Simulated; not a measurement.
# Tl3Y3Al3, PBE: a self-consistent calculation at fixed positions

Program: an electronic-structure code (development build), plane waves with its own PAW datasets. The cell is a known structure type with other elements put in, at an estimated volume. It was generated, and needn't be a real material.

## Input

Lengths are in Å, energies in eV and positions fractional. Keys for the starting density, mixing and convergence are left out.

```yaml
crystal:
  lattice:
    - [3.724364, 6.450788, 0.0]
    - [-3.724364, 6.450788, 0.0]
    - [0.0, 0.0, 4.564021]
  atoms:
    - { symbol: Tl, position: [0.3333, 0.3334, 0.5] }
    - { symbol: Tl, position: [0.6667, 0.6666, 0.5] }
    - { symbol: "Y", position: [0.5712, 0.4288, 0.0] }
    - { symbol: "Y", position: [0.4288, 0.0, 0.0] }
    - { symbol: "Y", position: [0.0, 0.5712, 0.0] }
    - { symbol: Tl, position: [0.0, 0.0, 0.0] }
    - { symbol: Al, position: [0.2442, 0.7558, 0.5] }
    - { symbol: Al, position: [0.7558, 0.0, 0.5] }
    - { symbol: Al, position: [0.0, 0.2442, 0.5] }
kpoints:
  mp_grid: { grid: [3, 3, 4], shift: [0.0, 0.0, 0.0] }
magnetization:
  spin_polarized: false
scf:
  occupations: { method: fermi_dirac }
  lower_state_search: "off"
hamiltonian:
  pseudopotentials: { kind: paw }
  xc: pbe
basis:
  ecutwfc: 420
```

## Result

- Free energy: -47493.0421 eV per cell, -5277.0047 eV per atom (its zero depends on the PAW datasets)
- Energy extrapolated to zero smearing: -47492.9583 eV per cell
- Valence electrons: 81
- k-points at the start of the run: 12
- Spin: not polarised

Electrons near each atom are the smooth valence density's integral over a sphere (radii in Å: Tl 1.40, Y 1.40, Al 1.40). The spheres may overlap, only waves up to 11 Å⁻¹ are summed, and the values aren't ionic charges.

| Atom | Electrons |
|---|---|
| Tl 1 | 11.53 |
| Tl 2 | 11.53 |
| Y 3 | 8.82 |
| Y 4 | 8.82 |
| Y 5 | 8.82 |
| Tl 6 | 11.47 |
| Al 7 | 1.92 |
| Al 8 | 1.92 |
| Al 9 | 1.92 |

Long-wave Fourier components of the smooth valence density, as its integral over the cell times exp(-iG·r), in electrons:

| h k l | d, Å | Re | Im |
|---|---|---|---|
| 1 0 0 | 6.451 | -5.02 | 0.00 |
| 1 1 0 | 6.451 | -5.02 | 0.00 |
| 0 1 0 | 6.451 | -5.03 | 0.00 |
| 0 0 1 | 4.564 | 8.57 | 0.00 |
| 1 0 1 | 3.726 | 10.6 | 0.00 |
| 1 0 -1 | 3.726 | 10.6 | 0.00 |
| 1 1 1 | 3.726 | 10.6 | 0.00 |
| 1 1 -1 | 3.726 | 10.6 | 0.00 |
| 0 1 1 | 3.726 | 10.6 | 0.00 |
| 0 1 -1 | 3.726 | 10.6 | 0.00 |
| 2 1 0 | 3.724 | 17.0 | 8.72 |
| 1 -1 0 | 3.724 | 17.0 | -8.72 |
| 1 2 0 | 3.724 | 17.0 | -8.72 |
| 2 0 0 | 3.225 | 11.9 | 0.00 |

This state isn't known to be the ground state.
